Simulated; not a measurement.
# Li2Au2Sn2NdBEu2Ru2, a composed functional: a self-consistent calculation at fixed positions

Program: an electronic-structure code (development build), plane waves with its own PAW datasets. The cell is a stack of two films. It was generated, and needn't be a real material.

## Input

Lengths are in Å, energies in eV and positions fractional. Keys for the starting density, mixing and convergence are left out.

```yaml
crystal:
  lattice:
    - [6.183557, 0.065392, -0.122486]
    - [0.049592, 4.464453, 0.094094]
    - [-0.186462, 0.188876, 9.497292]
  atoms:
    - { symbol: Li, position: [0.430958, 0.951528, 0.353966] }
    - { symbol: Li, position: [0.911258, 0.956206, 0.341037] }
    - { symbol: Au, position: [0.659825, 0.947424, 0.073029] }
    - { symbol: Au, position: [0.16672, 0.42061, 0.207995] }
    - { symbol: Sn, position: [0.665494, 0.453836, 0.208957] }
    - { symbol: Sn, position: [0.179506, 0.936853, 0.064695] }
    - { symbol: Nd, position: [0.669249, 0.593914, 0.590534] }
    - { symbol: B, position: [0.174904, 0.593986, 0.586994] }
    - { symbol: Eu, position: [0.415169, 0.091236, 0.833258] }
    - { symbol: Eu, position: [0.912621, 0.091947, 0.838063] }
    - { symbol: Ru, position: [0.185257, 0.5846, 0.843664] }
    - { symbol: Ru, position: [0.160404, 0.0714, 0.585004] }
kpoints:
  mp_grid: { grid: [3, 4, 2], shift: [0.5, 0.0, 0.0] }
magnetization:
  spin_polarized: false
scf:
  occupations: { method: fermi_dirac, width: 0.0604 }
  lower_state_search: "off"
hamiltonian:
  pseudopotentials: { kind: paw }
  xc: { exchange: { slater: 0.13, rpw86: 0.87 }, correlation: pbe }
basis:
  ecutwfc: 420
```

## Result

- Free energy: -75679.4587 eV per cell, -6306.6216 eV per atom (its zero depends on the PAW datasets)
- Energy extrapolated to zero smearing: -75679.0508 eV per cell
- Valence electrons: 155
- k-points at the start of the run: 14
- Spin: not polarised

Electrons near each atom are the smooth valence density's integral over a sphere (radii in Å: Li 1.40, Au 1.40, Sn 1.40, Nd 1.40, B 1.15, Eu 1.40, Ru 1.40). The spheres may overlap, only waves up to 11 Å⁻¹ are summed, and the values aren't ionic charges.

| Atom | Electrons |
|---|---|
| Li 1 | 2.62 |
| Li 2 | 2.65 |
| Au 3 | 18.08 |
| Au 4 | 17.87 |
| Sn 5 | 12.35 |
| Sn 6 | 12.59 |
| Nd 7 | 11.44 |
| B 8 | 2.52 |
| Eu 9 | 15.21 |
| Eu 10 | 15.10 |
| Ru 11 | 15.23 |
| Ru 12 | 15.03 |

Long-wave Fourier components of the smooth valence density, as its integral over the cell times exp(-iG·r), in electrons:

| h k l | d, Å | Re | Im |
|---|---|---|---|
| 0 0 1 | 9.486 | 31.5 | 8.05 |
| 1 0 0 | 6.179 | 7.00 | -17.8 |
| 1 0 -1 | 5.275 | -12.5 | -6.56 |
| 1 0 1 | 5.085 | 8.32 | 4.12 |
| 0 0 2 | 4.743 | -13.5 | -16.3 |
| 0 1 0 | 4.461 | 17.2 | -6.46 |
| 0 1 1 | 4.103 | 16.3 | 18.8 |
| 0 1 -1 | 3.974 | 14.5 | -17.1 |
| 1 0 -2 | 3.837 | -10.3 | 2.32 |
| 1 0 2 | 3.691 | 3.79 | 9.34 |
| 1 1 0 | 3.657 | -6.09 | -3.24 |
| 1 -1 0 | 3.578 | 4.90 | 6.29 |
| 1 1 1 | 3.424 | -2.01 | 29.6 |
| 1 -1 -1 | 3.412 | -24.2 | 15.5 |

This state isn't known to be the ground state.
